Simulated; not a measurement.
# C4N8Hg4, PBE: a self-consistent calculation at fixed positions

Program: an electronic-structure code (development build), plane waves with its own PAW datasets. The cell is a slab in vacuum. It was generated, and needn't be a real material.

## Input

Lengths are in Å, energies in eV and positions fractional. Keys for the starting density, mixing and convergence are left out.

```yaml
crystal:
  lattice:
    - [6.951969, 0.0, 0.0]
    - [-2.214251, -5.171083, 0.0]
    - [0.0, 0.0, 24.21371209]
  atoms:
    - { symbol: C, position: [0.232042, 0.431646, 0.46244389] }
    - { symbol: C, position: [0.271471, 0.569183, 0.60625239] }
    - { symbol: C, position: [0.773401, 0.565008, 0.39227645] }
    - { symbol: C, position: [0.732989, 0.435178, 0.53767219] }
    - { symbol: "N", position: [0.219534, 0.185494, 0.46328825] }
    - { symbol: "N", position: [0.285972, 0.817954, 0.60990973] }
    - { symbol: "N", position: [0.783621, 0.81364, 0.38941836] }
    - { symbol: "N", position: [0.717102, 0.185635, 0.53520278] }
    - { symbol: "N", position: [0.303494, 0.656844, 0.46263624] }
    - { symbol: "N", position: [0.20757, 0.350099, 0.60710869] }
    - { symbol: "N", position: [0.701955, 0.340903, 0.39129877] }
    - { symbol: "N", position: [0.796424, 0.649515, 0.53641327] }
    - { symbol: Hg, position: [0.761957, 0.995441, 0.46557592] }
    - { symbol: Hg, position: [0.744512, 0.006995, 0.61178218] }
    - { symbol: Hg, position: [0.242315, 0.997208, 0.38821782] }
    - { symbol: Hg, position: [0.262162, 0.994175, 0.53374886] }
kpoints:
  mp_grid: { grid: [3, 4, 1], shift: [0.0, 0.0, 0.0] }
magnetization:
  spin_polarized: false
scf:
  occupations: { method: fermi_dirac }
hamiltonian:
  pseudopotentials: { kind: paw }
  xc: pbe
basis:
  ecutwfc: 420
```

## Result

- Free energy: -59315.5469 eV per cell, -3707.2217 eV per atom (its zero depends on the PAW datasets)
- Energy extrapolated to zero smearing: -59315.4828 eV per cell
- Valence electrons: 136
- k-points at the start of the run: 7
- Spin: not polarised

Electrons near each atom are the smooth valence density's integral over a sphere (radii in Å: C 1.06, N 1.02, Hg 1.40). The spheres may overlap, only waves up to 11 Å⁻¹ are summed, and the values aren't ionic charges.

| Atom | Electrons |
|---|---|
| C 1 | 5.09 |
| C 2 | 5.19 |
| C 3 | 5.07 |
| C 4 | 5.28 |
| N 5 | 5.13 |
| N 6 | 4.92 |
| N 7 | 4.90 |
| N 8 | 5.11 |
| N 9 | 5.31 |
| N 10 | 5.36 |
| N 11 | 5.29 |
| N 12 | 5.45 |
| Hg 13 | 18.58 |
| Hg 14 | 18.41 |
| Hg 15 | 18.41 |
| Hg 16 | 18.58 |

Long-wave Fourier components of the smooth valence density, as the integral over the cell of the density times exp(-iG·r), in electrons:

| h k l | d, Å | Re | Im |
|---|---|---|---|
| 0 0 1 | 24.214 | -118 | -0.24 |
| 0 0 2 | 12.107 | 71.5 | 0.32 |
| 0 0 3 | 8.071 | -18.9 | -0.21 |
| 1 0 0 | 6.391 | -0.21 | 0.02 |
| 1 0 1 | 6.179 | -4.85 | -1.65 |
| 1 0 -1 | 6.179 | 5.28 | 1.71 |
| 0 0 4 | 6.053 | -18.1 | 0.00 |
| 1 0 2 | 5.652 | 6.25 | 2.54 |
| 1 0 -2 | 5.652 | -6.70 | -2.82 |
| 0 1 0 | 5.171 | 52.4 | 0.53 |
| 1 -1 0 | 5.126 | -1.10 | -0.14 |
| 0 1 1 | 5.057 | -44.6 | -0.05 |
| 0 1 -1 | 5.057 | -45.6 | 0.21 |
| 1 -1 1 | 5.015 | -17.7 | -6.03 |

This state isn't known to be the ground state.
